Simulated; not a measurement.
# Ru2N2, r2SCAN: a self-consistent calculation at fixed positions

Program: an electronic-structure code (development build), plane waves with its own PAW datasets. The cell is a known structure type with other elements put in, at an estimated volume. It was generated, and needn't be a real material.

## Input

Lengths are in Å, energies in eV and positions fractional. Keys for the starting density, mixing and convergence are left out.

```yaml
crystal:
  lattice:
    - [4.27822996, 2.13911498, 2.13911498]
    - [2.13911498, 4.27822996, 2.13911498]
    - [2.13911498, 2.13911498, 4.27822996]
  atoms:
    - { symbol: Ru, position: [0.0, 0.0, 0.0], spin: 5.0 }
    - { symbol: Ru, position: [0.5, 0.5, 0.5], spin: 5.0 }
    - { symbol: "N", position: [0.25, 0.25, 0.25] }
    - { symbol: "N", position: [0.75, 0.75, 0.75] }
kpoints:
  mp_grid: { grid: [7, 7, 7], shift: [0.5, 0.5, 0.5] }
magnetization:
  spin_polarized: true
scf:
  occupations: { method: fermi_dirac, width: 0.0969 }
hamiltonian:
  pseudopotentials: { kind: paw }
  xc: r2scan
basis:
  ecutwfc: 500
```

## Result

- Free energy: -12548.0473 eV per cell, -3137.0118 eV per atom (its zero depends on the PAW datasets)
- Energy extrapolated to zero smearing: -12548.0035 eV per cell
- Valence electrons: 42
- k-points at the start of the run: 44
- Spin: collinear
- Total spin moment of the cell: about 2.4 μB

Electrons near each atom are the smooth valence density's integral over a sphere (radii in Å: Ru 1.40, N 1.02). The spheres may overlap, only waves up to 11 Å⁻¹ are summed, and the values aren't ionic charges. The spin moments are the program's own, from other spheres that don't overlap.

| Atom | Electrons | Spin moment, μB |
|---|---|---|
| Ru 1 | 15.46 | 0.84 |
| Ru 2 | 15.46 | 0.84 |
| N 3 | 5.02 | 0.19 |
| N 4 | 5.02 | 0.19 |

Long-wave Fourier components of the smooth valence density, as its integral over the cell times exp(-iG·r), in electrons:

| h k l | d, Å | Re | Im |
|---|---|---|---|
| 0 1 1 | 2.470 | 10.1 | 0.00 |
| 1 0 1 | 2.470 | 10.1 | 0.00 |
| 1 1 0 | 2.470 | 10.1 | 0.00 |
| 2 2 2 | 2.470 | 10.1 | 0.00 |
| 1 2 1 | 2.139 | 17.5 | 0.00 |
| 2 1 1 | 2.139 | 17.5 | 0.00 |
| 1 1 2 | 2.139 | 17.5 | 0.00 |
| 1 -1 0 | 1.513 | 8.52 | 0.00 |
| 0 1 -1 | 1.513 | 8.52 | 0.00 |
| 1 0 -1 | 1.513 | 8.52 | 0.00 |
| 2 3 3 | 1.513 | 8.52 | 0.00 |
| 3 3 2 | 1.513 | 8.52 | 0.00 |
| 3 2 3 | 1.513 | 8.52 | 0.00 |
| 1 3 2 | 1.290 | 2.55 | 0.00 |

This state isn't known to be the ground state.
